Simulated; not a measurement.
# Ce2Cu8P6, r2SCAN: a self-consistent calculation at fixed positions

Program: an electronic-structure code (development build), plane waves with its own PAW datasets. The cell is a known structure type with other elements put in, then strained and with its atoms displaced. It was generated, and needn't be a real material.

## Input

Lengths are in Å, energies in eV and positions fractional. Keys for the starting density, mixing and convergence are left out.

```yaml
crystal:
  lattice:
    - [5.669027, -0.006184, 0.017072]
    - [-0.006184, 5.716147, 0.031586]
    - [0.021688, 0.040126, 7.168488]
  atoms:
    - { symbol: Ce, position: [0.224993, 0.240522, 0.998848], spin: 1.0 }
    - { symbol: Ce, position: [0.726164, 0.739427, 0.936169], spin: -1.0 }
    - { symbol: Cu, position: [0.50718, 0.0474, 0.660868], spin: 1.0 }
    - { symbol: Cu, position: [0.523869, 0.487989, 0.691046], spin: -1.0 }
    - { symbol: Cu, position: [0.009158, 0.475265, 0.662012], spin: 1.0 }
    - { symbol: Cu, position: [0.990718, 0.993908, 0.647845], spin: -1.0 }
    - { symbol: Cu, position: [0.994125, 0.989952, 0.293681], spin: 1.0 }
    - { symbol: Cu, position: [0.999251, 0.519602, 0.301787], spin: -1.0 }
    - { symbol: Cu, position: [0.541435, 0.553866, 0.339752], spin: 1.0 }
    - { symbol: Cu, position: [0.523404, 0.966307, 0.318076], spin: -1.0 }
    - { symbol: P, position: [0.758923, 0.250498, 0.844617], spin: 0.0 }
    - { symbol: P, position: [0.220923, 0.725363, 0.812526], spin: 0.0 }
    - { symbol: P, position: [0.231734, 0.757894, 0.131862], spin: 0.0 }
    - { symbol: P, position: [0.756586, 0.262718, 0.172664], spin: 0.0 }
    - { symbol: P, position: [0.255666, 0.207673, 0.503945], spin: 0.0 }
    - { symbol: P, position: [0.775664, 0.704728, 0.508037], spin: 0.0 }
kpoints:
  mp_grid: { grid: [3, 3, 3], shift: [0.0, 0.0, 0.0] }
magnetization:
  spin_polarized: true
scf:
  occupations: { method: fermi_dirac, width: 0.0116 }
hamiltonian:
  pseudopotentials: { kind: paw }
  xc: r2scan
basis:
  ecutwfc: 500
```

## Result

- Free energy: -70789.9931 eV per cell, -4424.3746 eV per atom (its zero depends on the PAW datasets)
- Energy extrapolated to zero smearing: -70789.9927 eV per cell
- Valence electrons: 206
- k-points at the start of the run: 14
- Spin: collinear

Electrons near each atom are the smooth valence density's integral over a sphere (radii in Å: Ce 1.40, Cu 1.40, P 1.39). The spheres may overlap, only waves up to 11 Å⁻¹ are summed, and the values aren't ionic charges. The spin moments are the program's own, from other spheres that don't overlap.

| Atom | Electrons | Spin moment, μB |
|---|---|---|
| Ce 1 | 9.45 | 0.89 |
| Ce 2 | 9.50 | -0.79 |
| Cu 3 | 19.16 | 0.00 |
| Cu 4 | 19.19 | 0.00 |
| Cu 5 | 19.28 | 0.01 |
| Cu 6 | 19.10 | 0.00 |
| Cu 7 | 19.01 | 0.00 |
| Cu 8 | 19.12 | 0.00 |
| Cu 9 | 19.05 | 0.00 |
| Cu 10 | 18.82 | 0.00 |
| P 11 | 5.09 | 0.00 |
| P 12 | 4.98 | 0.00 |
| P 13 | 4.98 | 0.00 |
| P 14 | 4.94 | 0.00 |
| P 15 | 5.14 | 0.00 |
| P 16 | 5.52 | 0.00 |

Long-wave Fourier components of the smooth valence density, as its integral over the cell times exp(-iG·r), in electrons:

| h k l | d, Å | Re | Im |
|---|---|---|---|
| 0 0 1 | 7.168 | -44.7 | 0.60 |
| 0 1 0 | 5.716 | -0.64 | 4.19 |
| 1 0 0 | 5.669 | 2.96 | 11.2 |
| 0 1 1 | 4.493 | 12.6 | -6.98 |
| 1 0 1 | 4.460 | 3.50 | -10.8 |
| 0 1 -1 | 4.445 | -15.6 | 3.33 |
| 1 0 -1 | 4.433 | 0.76 | -0.14 |
| 1 -1 0 | 4.029 | 9.16 | -0.85 |
| 1 1 0 | 4.021 | -9.62 | -5.83 |
| 0 0 2 | 3.584 | -61.9 | -6.42 |
| 1 1 1 | 3.525 | -8.45 | 2.29 |
| 1 -1 -1 | 3.518 | -5.39 | -1.09 |
| 1 -1 1 | 3.507 | 8.03 | 4.67 |
| 1 1 -1 | 3.489 | 8.71 | -1.77 |

This state isn't known to be the ground state. An open f shell has many self-consistent states, and a run often ends in a higher one.
